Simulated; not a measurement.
# Pt2Co2F12, PBE +U: a self-consistent calculation at fixed positions

Program: an electronic-structure code (development build), plane waves with its own PAW datasets. The cell matches entry 1536613 of the Crystallography Open Database, at 1.001 times its volume per atom.

## Input

Lengths are in Å, energies in eV and positions fractional. Keys for the starting density, mixing and convergence are left out.

```yaml
crystal:
  lattice:
    - [0.0, 2.88767987, 9.20959371]
    - [5.00159326, 0.0, 0.0]
    - [0.0, -2.88766987, 4.60479686]
  atoms:
    - { symbol: Pt, position: [0.0, 0.0, 0.0] }
    - { symbol: Pt, position: [0.5, 0.5, 0.0] }
    - { symbol: Co, position: [0.0, 0.5, 0.5] }
    - { symbol: Co, position: [0.5, 0.0, 0.5] }
    - { symbol: F, position: [0.438, 0.798, 0.875] }
    - { symbol: F, position: [0.938, 0.298, 0.875] }
    - { symbol: F, position: [0.0555, 0.8195, 0.64] }
    - { symbol: F, position: [0.5555, 0.3195, 0.64] }
    - { symbol: F, position: [0.2575, 0.3825, 0.236] }
    - { symbol: F, position: [0.7575, 0.8825, 0.236] }
    - { symbol: F, position: [0.062, 0.702, 0.125] }
    - { symbol: F, position: [0.562, 0.202, 0.125] }
    - { symbol: F, position: [0.4445, 0.6805, 0.36] }
    - { symbol: F, position: [0.9445, 0.1805, 0.36] }
    - { symbol: F, position: [0.2425, 0.1175, 0.764] }
    - { symbol: F, position: [0.7425, 0.6175, 0.764] }
kpoints:
  mp_grid: { grid: [3, 4, 4], shift: [0.0, 0.5, 0.0] }
magnetization:
  spin_polarized: true
scf:
  occupations: { method: fermi_dirac }
hamiltonian:
  pseudopotentials: { kind: paw }
  xc: pbe
  hubbard:
    projectors: all-electron-ortho-atomic
    sites: [{ species: Co, l: d, u_eff: 2.23 }]
basis:
  ecutwfc: 420
```

## Result

- Free energy: -44987.7320 eV per cell, -2811.7333 eV per atom (its zero depends on the PAW datasets)
- Energy extrapolated to zero smearing: -44987.7320 eV per cell
- Valence electrons: 154
- k-points at the start of the run: 24
- Spin: collinear
- Total spin moment of the cell: about 6.0 μB

Electrons near each atom are the smooth valence density's integral over a sphere (radii in Å: Pt 1.40, Co 1.39, F 0.96). The spheres may overlap, only waves up to 11 Å⁻¹ are summed, and the values aren't ionic charges. The spin moments are the program's own, from other spheres that don't overlap.

| Atom | Electrons | Spin moment, μB |
|---|---|---|
| Pt 1 | 18.07 | 0.04 |
| Pt 2 | 18.07 | 0.04 |
| Co 3 | 16.64 | 2.55 |
| Co 4 | 16.64 | 2.55 |
| F 5 | 6.78 | 0.03 |
| F 6 | 6.78 | 0.03 |
| F 7 | 6.78 | 0.03 |
| F 8 | 6.78 | 0.03 |
| F 9 | 6.78 | 0.03 |
| F 10 | 6.78 | 0.03 |
| F 11 | 6.78 | 0.03 |
| F 12 | 6.78 | 0.03 |
| F 13 | 6.78 | 0.03 |
| F 14 | 6.78 | 0.03 |
| F 15 | 6.78 | 0.03 |
| F 16 | 6.78 | 0.03 |

Long-wave Fourier components of the smooth valence density, as its integral over the cell times exp(-iG·r), in electrons:

| h k l | d, Å | Re | Im |
|---|---|---|---|
| 2 0 1 | 4.605 | -0.59 | 0.00 |
| 0 0 1 | 4.133 | 2.28 | 0.00 |
| 1 1 0 | 4.133 | 2.28 | 0.00 |
| 1 -1 0 | 4.133 | 2.28 | 0.00 |
| 2 0 0 | 3.670 | 62.8 | 0.00 |
| 1 1 1 | 3.670 | 62.8 | 0.00 |
| 1 -1 1 | 3.670 | 62.8 | 0.00 |
| 3 1 1 | 2.700 | 32.8 | 0.00 |
| 3 -1 1 | 2.700 | 32.8 | 0.00 |
| 2 0 2 | 2.700 | 32.8 | 0.00 |
| 1 1 -1 | 2.501 | 13.4 | 0.00 |
| 1 -1 -1 | 2.501 | 13.4 | 0.00 |
| 0 2 0 | 2.501 | 13.4 | 0.00 |
| 4 0 1 | 2.329 | -8.15 | 0.00 |

This state isn't known to be the ground state.
